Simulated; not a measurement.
# Ga6Pt2, PBE with spin-orbit coupling: a self-consistent calculation at fixed positions

Program: an electronic-structure code (development build), plane waves with its own PAW datasets. The cell is a known structure type with other elements put in, at an estimated volume. It was generated, and needn't be a real material.

## Input

Lengths are in Å, energies in eV and positions fractional. Keys for the starting density, mixing and convergence are left out.

```yaml
crystal:
  lattice:
    - [5.209354, 0.0, 0.0]
    - [0.0, 5.209354, 0.0]
    - [0.0, 0.0, 5.209354]
  atoms:
    - { symbol: Ga, position: [0.25, 0.0, 0.5] }
    - { symbol: Ga, position: [0.5, 0.75, 0.0] }
    - { symbol: Ga, position: [0.75, 0.0, 0.5] }
    - { symbol: Ga, position: [0.5, 0.25, 0.0] }
    - { symbol: Ga, position: [0.0, 0.5, 0.75] }
    - { symbol: Ga, position: [0.0, 0.5, 0.25] }
    - { symbol: Pt, position: [0.0, 0.0, 0.0] }
    - { symbol: Pt, position: [0.5, 0.5, 0.5] }
kpoints:
  mp_grid: { grid: [4, 4, 4], shift: [0.5, 0.5, 0.5] }
magnetization:
  noncollinear: true
  spin_orbit: true
scf:
  occupations: { method: fermi_dirac, width: 0.0744 }
hamiltonian:
  pseudopotentials: { kind: paw_fr }
  xc: pbe
basis:
  ecutwfc: 420
```

## Result

- Free energy: -47815.8628 eV per cell, -5976.9829 eV per atom (its zero depends on the PAW datasets)
- Energy extrapolated to zero smearing: -47815.8348 eV per cell
- Valence electrons: 114
- k-points at the start of the run: 4
- Spin: spinor wavefunctions, with every site's spin moment under 0.01 μB

Electrons near each atom are the smooth valence density's integral over a sphere (radii in Å: Ga 1.40, Pt 1.40). The spheres may overlap, only waves up to 11 Å⁻¹ are summed, and the values aren't ionic charges.

| Atom | Electrons |
|---|---|
| Ga 1 | 11.96 |
| Ga 2 | 11.96 |
| Ga 3 | 11.96 |
| Ga 4 | 11.96 |
| Ga 5 | 11.96 |
| Ga 6 | 11.96 |
| Pt 7 | 16.74 |
| Pt 8 | 16.74 |

Long-wave Fourier components of the smooth valence density, as its integral over the cell times exp(-iG·r), in electrons:

| h k l | d, Å | Re | Im |
|---|---|---|---|
| 0 1 1 | 3.684 | 5.51 | 0.00 |
| 0 1 -1 | 3.684 | 5.51 | 0.00 |
| 1 0 1 | 3.684 | 5.51 | 0.00 |
| 1 0 -1 | 3.684 | 5.51 | 0.00 |
| 1 1 0 | 3.684 | 5.51 | 0.00 |
| 1 -1 0 | 3.684 | 5.51 | 0.00 |
| 0 0 2 | 2.605 | 35.4 | 0.00 |
| 0 2 0 | 2.605 | 35.4 | 0.00 |
| 2 0 0 | 2.605 | 35.4 | 0.00 |
| 0 1 2 | 2.330 | 31.0 | 0.00 |
| 0 1 -2 | 2.330 | 31.0 | 0.00 |
| 0 2 1 | 2.330 | -31.0 | 0.00 |
| 0 2 -1 | 2.330 | -31.0 | 0.00 |
| 1 0 2 | 2.330 | -31.0 | 0.00 |

This state isn't known to be the ground state.
